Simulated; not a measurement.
# F6CdTi, LDA: a self-consistent calculation at fixed positions

Program: an electronic-structure code (development build), plane waves with its own PAW datasets. The cell is strained, with displaced atoms. It was generated, and needn't be a real material.

## Input

Lengths are in Å, energies in eV and positions fractional. Keys for the starting density, mixing and convergence are left out.

```yaml
crystal:
  lattice:
    - [5.490701, -0.010207, 0.026299]
    - [-2.75419, 4.717565, 0.043572]
    - [-2.725089, 1.633722, 4.831708]
  atoms:
    - { symbol: F, position: [0.379772, 0.957427, 0.205338] }
    - { symbol: F, position: [0.056139, 0.21677, 0.215947] }
    - { symbol: F, position: [0.784204, 0.615511, 0.207767] }
    - { symbol: F, position: [0.612154, 0.030211, 0.7932] }
    - { symbol: F, position: [0.965174, 0.787221, 0.791463] }
    - { symbol: F, position: [0.210226, 0.386366, 0.793185] }
    - { symbol: Cd, position: [0.999674, 0.991118, 0.999686] }
    - { symbol: Ti, position: [0.50362, 0.508092, 0.500953] }
kpoints:
  mp_grid: { grid: [4, 4, 4], shift: [0.0, 0.5, 0.5] }
magnetization:
  spin_polarized: true
  magnetic_field: 206.17
scf:
  occupations: { method: gaussian, width: 0.2661 }
hamiltonian:
  pseudopotentials: { kind: paw }
  xc: lda
basis:
  ecutwfc: 420
```

## Result

- Free energy: -15325.5205 eV per cell, -1915.6901 eV per atom (its zero depends on the PAW datasets)
- Energy extrapolated to zero smearing: -15325.4036 eV per cell
- Valence electrons: 74
- k-points at the start of the run: 32
- Spin: collinear
- Total spin moment of the cell: about 0.3 μB

Electrons near each atom are the smooth valence density's integral over a sphere (radii in Å: F 0.96, Cd 1.40, Ti 1.40). The spheres may overlap, only waves up to 11 Å⁻¹ are summed, and the values aren't ionic charges. The spin moments are the program's own, from other spheres that don't overlap.

| Atom | Electrons | Spin moment, μB |
|---|---|---|
| F 1 | 6.65 | -0.07 |
| F 2 | 6.62 | -0.07 |
| F 3 | 6.67 | -0.07 |
| F 4 | 6.63 | -0.07 |
| F 5 | 6.66 | -0.07 |
| F 6 | 6.64 | -0.07 |
| Cd 7 | 20.07 | -0.15 |
| Ti 8 | 9.94 | 0.74 |

Long-wave Fourier components of the smooth valence density, as the integral over the cell of the density times exp(-iG·r), in electrons:

| h k l | d, Å | Re | Im |
|---|---|---|---|
| 0 0 1 | 4.825 | 17.4 | 0.02 |
| 1 0 0 | 4.529 | 13.0 | -0.78 |
| 1 -1 -1 | 4.520 | 13.2 | -0.61 |
| 0 1 0 | 4.449 | 12.9 | 1.83 |
| 0 1 1 | 3.993 | 23.9 | 1.04 |
| 1 -1 0 | 3.965 | 24.6 | -0.62 |
| 1 0 -1 | 3.926 | 24.3 | -0.51 |
| 1 0 1 | 2.904 | 21.0 | -0.20 |
| 1 -1 -2 | 2.884 | 22.1 | -0.63 |
| 0 1 -1 | 2.837 | 21.8 | 0.54 |
| 2 -1 -1 | 2.745 | 5.57 | -0.14 |
| 1 -2 -1 | 2.731 | 4.42 | -0.86 |
| 1 1 0 | 2.722 | 4.11 | -0.18 |
| 0 1 2 | 2.493 | 1.92 | 1.00 |

This state isn't known to be the ground state.
